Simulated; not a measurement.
# Ni2F12Pt2, PBE +U: a self-consistent calculation at fixed positions

Program: an electronic-structure code (development build), plane waves with its own PAW datasets. The cell matches entry 1536617 of the Crystallography Open Database, at 1.002 times its volume per atom.

## Input

Lengths are in Å, energies in eV and positions fractional. Keys for the starting density, mixing and convergence are left out.

```yaml
crystal:
  lattice:
    - [2.46628071, 1.42390942, 4.56236918]
    - [-4.93256142, 2.84781884, 9.12473837]
    - [0.0, -2.84781884, 4.56236918]
  atoms:
    - { symbol: Ni, position: [0.5, 0.25, 0.5] }
    - { symbol: Ni, position: [0.5, 0.75, 0.5] }
    - { symbol: F, position: [0.242, 0.3135, 0.882] }
    - { symbol: F, position: [0.242, 0.8135, 0.882] }
    - { symbol: F, position: [0.882, 0.121, 0.627] }
    - { symbol: F, position: [0.882, 0.621, 0.627] }
    - { symbol: F, position: [0.627, 0.441, 0.242] }
    - { symbol: F, position: [0.627, 0.941, 0.242] }
    - { symbol: F, position: [0.758, 0.1865, 0.118] }
    - { symbol: F, position: [0.758, 0.6865, 0.118] }
    - { symbol: F, position: [0.118, 0.379, 0.373] }
    - { symbol: F, position: [0.118, 0.879, 0.373] }
    - { symbol: F, position: [0.373, 0.059, 0.758] }
    - { symbol: F, position: [0.373, 0.559, 0.758] }
    - { symbol: Pt, position: [0.0, 0.0, 0.0] }
    - { symbol: Pt, position: [0.0, 0.5, 0.0] }
kpoints:
  mp_grid: { grid: [5, 3, 5], shift: [0.0, 0.5, 0.0] }
magnetization:
  spin_polarized: true
scf:
  occupations: { method: fermi_dirac }
hamiltonian:
  pseudopotentials: { kind: paw }
  xc: pbe
  hubbard:
    projectors: all-electron-ortho-atomic
    sites: [{ species: Ni, l: d, u: 6.37, j: 0.78 }]
basis:
  ecutwfc: 420
```

## Result

- Free energy: -46414.6675 eV per cell, -2900.9167 eV per atom (its zero depends on the PAW datasets)
- Energy extrapolated to zero smearing: -46414.6675 eV per cell
- Valence electrons: 156
- k-points at the start of the run: 38
- Spin: collinear
- Total spin moment of the cell: about 4.0 μB

Electrons near each atom are the smooth valence density's integral over a sphere (radii in Å: Ni 1.38, F 0.96, Pt 1.40). The spheres may overlap, only waves up to 11 Å⁻¹ are summed, and the values aren't ionic charges. The spin moments are the program's own, from other spheres that don't overlap.

| Atom | Electrons | Spin moment, μB |
|---|---|---|
| Ni 1 | 17.81 | 1.73 |
| Ni 2 | 17.81 | 1.73 |
| F 3 | 6.77 | 0.02 |
| F 4 | 6.77 | 0.02 |
| F 5 | 6.77 | 0.02 |
| F 6 | 6.77 | 0.02 |
| F 7 | 6.77 | 0.02 |
| F 8 | 6.77 | 0.02 |
| F 9 | 6.77 | 0.02 |
| F 10 | 6.77 | 0.02 |
| F 11 | 6.77 | 0.02 |
| F 12 | 6.77 | 0.02 |
| F 13 | 6.77 | 0.02 |
| F 14 | 6.77 | 0.02 |
| Pt 15 | 17.93 | 0.03 |
| Pt 16 | 17.93 | 0.03 |

Long-wave Fourier components of the smooth valence density, as its integral over the cell times exp(-iG·r), in electrons:

| h k l | d, Å | Re | Im |
|---|---|---|---|
| 1 2 1 | 4.562 | -2.65 | 0.00 |
| 0 0 1 | 4.078 | -1.53 | 0.00 |
| 0 2 0 | 4.078 | -1.53 | 0.00 |
| 1 0 0 | 4.078 | -1.53 | 0.00 |
| 1 2 0 | 3.624 | 62.3 | 0.00 |
| 0 2 1 | 3.624 | 62.3 | 0.00 |
| 1 0 1 | 3.624 | 62.3 | 0.00 |
| 1 2 2 | 2.671 | 36.2 | 0.00 |
| 1 4 1 | 2.671 | 36.2 | 0.00 |
| 2 2 1 | 2.671 | 36.2 | 0.00 |
| 1 0 -1 | 2.466 | 14.3 | 0.00 |
| 0 2 -1 | 2.466 | 14.3 | 0.00 |
| 1 -2 0 | 2.466 | 14.3 | 0.00 |
| 2 4 1 | 2.305 | -8.80 | 0.00 |

This state isn't known to be the ground state.
